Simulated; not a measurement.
# CoS2Cr, PBE: a self-consistent calculation at fixed positions

Program: an electronic-structure code (development build), plane waves with its own PAW datasets. The cell is a known structure type with other elements put in, then strained and with its atoms displaced. It was generated, and needn't be a real material.

## Input

Lengths are in Å, energies in eV and positions fractional. Keys for the starting density, mixing and convergence are left out.

```yaml
crystal:
  lattice:
    - [3.351446, -0.023714, -0.004911]
    - [-1.69626, 2.938983, -0.036288]
    - [-1.691597, 0.905324, 6.046241]
  atoms:
    - { symbol: Co, position: [0.491218, 0.493485, 0.498838] }
    - { symbol: S, position: [0.266724, 0.736605, 0.802642] }
    - { symbol: S, position: [0.735723, 0.270561, 0.206747] }
    - { symbol: Cr, position: [0.023268, 0.014251, 0.000605] }
kpoints:
  mp_grid: { grid: [6, 6, 3], shift: [0.0, 0.5, 0.0] }
magnetization:
  spin_polarized: false
scf:
  occupations: { method: fermi_dirac }
  lower_state_search: "off"
hamiltonian:
  pseudopotentials: { kind: paw }
  xc: pbe
basis:
  ecutwfc: 420
```

## Result

- Free energy: -10307.0237 eV per cell, -2576.7559 eV per atom (its zero depends on the PAW datasets)
- Energy extrapolated to zero smearing: -10306.8695 eV per cell
- Valence electrons: 43
- k-points at the start of the run: 54
- Spin: not polarised

Electrons near each atom are the smooth valence density's integral over a sphere (radii in Å: Co 1.39, S 1.32, Cr 1.40). The spheres may overlap, only waves up to 11 Å⁻¹ are summed, and the values aren't ionic charges.

| Atom | Electrons |
|---|---|
| Co 1 | 16.09 |
| S 2 | 5.58 |
| S 3 | 5.57 |
| Cr 4 | 13.99 |

Long-wave Fourier components of the smooth valence density, as its integral over the cell times exp(-iG·r), in electrons:

| h k l | d, Å | Re | Im |
|---|---|---|---|
| 0 0 1 | 6.055 | -0.22 | -0.25 |
| 0 0 2 | 3.027 | 17.7 | 0.39 |
| 0 1 0 | 2.901 | -3.72 | -1.32 |
| 1 -1 -1 | 2.884 | -3.66 | -0.59 |
| 1 0 0 | 2.848 | -3.72 | -2.02 |
| 1 -1 0 | 2.794 | 16.6 | -0.42 |
| 1 0 -1 | 2.767 | 16.5 | -0.81 |
| 0 1 1 | 2.764 | 16.5 | -0.01 |
| 0 1 -1 | 2.490 | 22.6 | -0.30 |
| 1 -1 -2 | 2.448 | 22.3 | -0.19 |
| 1 0 1 | 2.421 | 21.9 | -0.61 |
| 1 -1 1 | 2.291 | -4.54 | -0.69 |
| 1 0 -2 | 2.280 | -4.56 | -1.57 |
| 0 1 2 | 2.250 | -4.44 | -1.22 |

This state isn't known to be the ground state.
